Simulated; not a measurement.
# SmCl2, r2SCAN +U with spin-orbit coupling: a self-consistent calculation at fixed positions

Program: an electronic-structure code (development build), plane waves with its own PAW datasets. The cell is a known structure type with other elements put in, at an estimated volume. It was generated, and needn't be a real material.

## Input

Lengths are in Å, energies in eV and positions fractional. Keys for the starting density, mixing and convergence are left out.

```yaml
crystal:
  lattice:
    - [0.0, 3.43409405, 3.43409405]
    - [3.43409405, 0.0, 3.43409405]
    - [3.43409405, 3.43409405, 0.0]
  atoms:
    - { symbol: Sm, position: [0.0, 0.0, 0.0] }
    - { symbol: Cl, position: [0.25, 0.25, 0.25] }
    - { symbol: Cl, position: [0.75, 0.75, 0.75] }
kpoints:
  mp_grid: { grid: [5, 5, 5], shift: [0.0, 0.0, 0.0] }
magnetization:
  noncollinear: true
  spin_orbit: true
scf:
  occupations: { method: fermi_dirac, width: 0.0215 }
hamiltonian:
  pseudopotentials: { kind: paw_fr }
  xc: r2scan
  hubbard:
    projectors: all-electron-ortho-atomic
    sites: [{ species: Sm, l: f, u_eff: 5.54 }]
basis:
  ecutwfc: 500
```

## Result

- Free energy: -10409.8295 eV per cell, -3469.9432 eV per atom (its zero depends on the PAW datasets)
- Energy extrapolated to zero smearing: -10409.8295 eV per cell
- Valence electrons: 30
- k-points at the start of the run: 63 (the crystal's symmetry wasn't imposed)
- Spin: spinor wavefunctions, with every site's spin moment under 0.01 μB

Electrons near each atom are the smooth valence density's integral over a sphere (radii in Å: Sm 1.40, Cl 1.28). The spheres may overlap, only waves up to 11 Å⁻¹ are summed, and the values aren't ionic charges.

| Atom | Electrons |
|---|---|
| Sm 1 | 13.74 |
| Cl 2 | 6.29 |
| Cl 3 | 6.29 |

Eigenvalues of the Hubbard occupation matrices (spin and orbital together):

- Sm 1 4f: 0.00 0.00 0.00 0.00 0.00 0.00 0.01 0.01 0.99 0.99 0.99 0.99 0.99 0.99

Long-wave Fourier components of the smooth valence density, as the integral over the cell of the density times exp(-iG·r), in electrons:

| h k l | d, Å | Re | Im |
|---|---|---|---|
| 0 0 1 | 3.965 | 10.9 | 0.00 |
| 0 1 0 | 3.965 | 10.9 | 0.00 |
| 1 0 0 | 3.965 | 10.9 | 0.00 |
| 1 1 1 | 3.965 | 10.9 | 0.00 |
| 0 1 1 | 3.434 | 1.48 | 0.00 |
| 1 0 1 | 3.434 | 1.48 | 0.00 |
| 1 1 0 | 3.434 | 1.48 | 0.00 |
| 0 1 -1 | 2.428 | 11.9 | 0.00 |
| 1 0 -1 | 2.428 | 11.9 | 0.00 |
| 1 1 2 | 2.428 | 11.9 | 0.00 |
| 1 2 1 | 2.428 | 11.9 | 0.00 |
| 1 -1 0 | 2.428 | 11.9 | 0.00 |
| 2 1 1 | 2.428 | 11.9 | 0.00 |
| 0 1 2 | 2.071 | 5.63 | 0.00 |

A later search on this cell and these settings reached a lower state, so the state above isn't the ground state. An open f shell has many self-consistent states, and a run often ends in a higher one.
